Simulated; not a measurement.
# YPt3, r2SCAN: a self-consistent calculation at fixed positions

Program: an electronic-structure code (development build), plane waves with its own PAW datasets. The cell is a known structure type with other elements put in, at an estimated volume. It was generated, and needn't be a real material.

## Input

Lengths are in Å, energies in eV and positions fractional. Keys for the starting density, mixing and convergence are left out.

```yaml
crystal:
  lattice:
    - [4.214968, 0.0, 0.0]
    - [0.0, 4.214968, 0.0]
    - [0.0, 0.0, 4.214968]
  atoms:
    - { symbol: "Y", position: [0.0, 0.0, 0.0] }
    - { symbol: Pt, position: [0.0, 0.5, 0.5] }
    - { symbol: Pt, position: [0.5, 0.0, 0.5] }
    - { symbol: Pt, position: [0.5, 0.5, 0.0] }
kpoints:
  mp_grid: { grid: [4, 4, 4], shift: [0.5, 0.5, 0.5] }
magnetization:
  spin_polarized: false
scf:
  occupations: { method: fermi_dirac }
  lower_state_search: "off"
hamiltonian:
  pseudopotentials: { kind: paw }
  xc: r2scan
basis:
  ecutwfc: 500
```

## Result

- Free energy: -41474.2374 eV per cell, -10368.5593 eV per atom (its zero depends on the PAW datasets)
- Energy extrapolated to zero smearing: -41474.1978 eV per cell
- Valence electrons: 65
- k-points at the start of the run: 4
- Spin: not polarised

Electrons near each atom are the smooth valence density's integral over a sphere (radii in Å: Y 1.40, Pt 1.40). The spheres may overlap, only waves up to 11 Å⁻¹ are summed, and the values aren't ionic charges.

| Atom | Electrons |
|---|---|
| Y 1 | 8.94 |
| Pt 2 | 16.91 |
| Pt 3 | 16.91 |
| Pt 4 | 16.91 |

Long-wave Fourier components of the smooth valence density, as its integral over the cell times exp(-iG·r), in electrons:

| h k l | d, Å | Re | Im |
|---|---|---|---|
| 0 0 1 | 4.215 | -6.63 | 0.00 |
| 0 1 0 | 4.215 | -6.63 | 0.00 |
| 1 0 0 | 4.215 | -6.63 | 0.00 |
| 0 1 1 | 2.980 | -5.64 | 0.00 |
| 0 1 -1 | 2.980 | -5.64 | 0.00 |
| 1 0 1 | 2.980 | -5.64 | 0.00 |
| 1 0 -1 | 2.980 | -5.64 | 0.00 |
| 1 1 0 | 2.980 | -5.64 | 0.00 |
| 1 -1 0 | 2.980 | -5.64 | 0.00 |
| 1 1 1 | 2.433 | 29.7 | 0.00 |
| 1 1 -1 | 2.433 | 29.7 | 0.00 |
| 1 -1 1 | 2.433 | 29.7 | 0.00 |
| 1 -1 -1 | 2.433 | 29.7 | 0.00 |
| 0 0 2 | 2.107 | 24.0 | 0.00 |

This state isn't known to be the ground state.
